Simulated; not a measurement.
# Cm2Si4, PBE: a self-consistent calculation at fixed positions

Program: an electronic-structure code (development build), plane waves with its own PAW datasets. The cell is strained, with displaced atoms. It was generated, and needn't be a real material.

## Input

Lengths are in Å, energies in eV and positions fractional. Keys for the starting density, mixing and convergence are left out.

```yaml
crystal:
  lattice:
    - [-0.079574, 3.977932, 0.016754]
    - [4.00075, -0.079574, 0.079755]
    - [1.822531, 1.920177, -6.576147]
  atoms:
    - { symbol: Cm, position: [0.997177, 0.948878, 0.007456] }
    - { symbol: Cm, position: [0.735132, 0.243208, 0.515103] }
    - { symbol: Si, position: [0.427914, 0.464105, 0.150281] }
    - { symbol: Si, position: [0.111816, 0.635915, 0.679459] }
    - { symbol: Si, position: [0.321366, 0.855723, 0.338712] }
    - { symbol: Si, position: [0.597971, 0.631655, 0.795552] }
kpoints:
  mp_grid: { grid: [5, 5, 3], shift: [0.5, 0.5, 0.0] }
magnetization:
  spin_polarized: false
scf:
  occupations: { method: fermi_dirac }
  lower_state_search: "off"
hamiltonian:
  pseudopotentials: { kind: paw }
  xc: pbe
basis:
  ecutwfc: 420
```

## Result

- Free energy: -34925.9073 eV per cell, -5820.9845 eV per atom (its zero depends on the PAW datasets)
- Energy extrapolated to zero smearing: -34925.3764 eV per cell
- Valence electrons: 52
- k-points at the start of the run: 38
- Spin: not polarised

Electrons near each atom are the smooth valence density's integral over a sphere (radii in Å: Cm 1.40, Si 1.40). The spheres may overlap, only waves up to 11 Å⁻¹ are summed, and the values aren't ionic charges.

| Atom | Electrons |
|---|---|
| Cm 1 | 15.64 |
| Cm 2 | 15.66 |
| Si 3 | 3.72 |
| Si 4 | 4.11 |
| Si 5 | 3.73 |
| Si 6 | 4.13 |

Long-wave Fourier components of the smooth valence density, as its integral over the cell times exp(-iG·r), in electrons:

| h k l | d, Å | Re | Im |
|---|---|---|---|
| 0 0 1 | 6.620 | -0.23 | 1.40 |
| 0 1 0 | 3.869 | 8.70 | -4.23 |
| 1 0 0 | 3.818 | 8.29 | 9.55 |
| 1 0 1 | 3.797 | 8.24 | -9.17 |
| 0 1 1 | 3.783 | 8.90 | 12.1 |
| 0 0 2 | 3.310 | 17.7 | -3.46 |
| 0 1 -1 | 3.025 | 7.77 | 13.5 |
| 1 0 -1 | 2.968 | 11.5 | -9.07 |
| 1 0 2 | 2.939 | 10.5 | 8.40 |
| 0 1 2 | 2.904 | 7.90 | -6.72 |
| 1 -1 0 | 2.877 | -0.44 | -3.20 |
| 1 1 1 | 2.763 | -0.32 | 1.47 |
| 1 -1 1 | 2.660 | 17.5 | -2.91 |
| 1 -1 -1 | 2.617 | 17.1 | -0.71 |

This state isn't known to be the ground state.
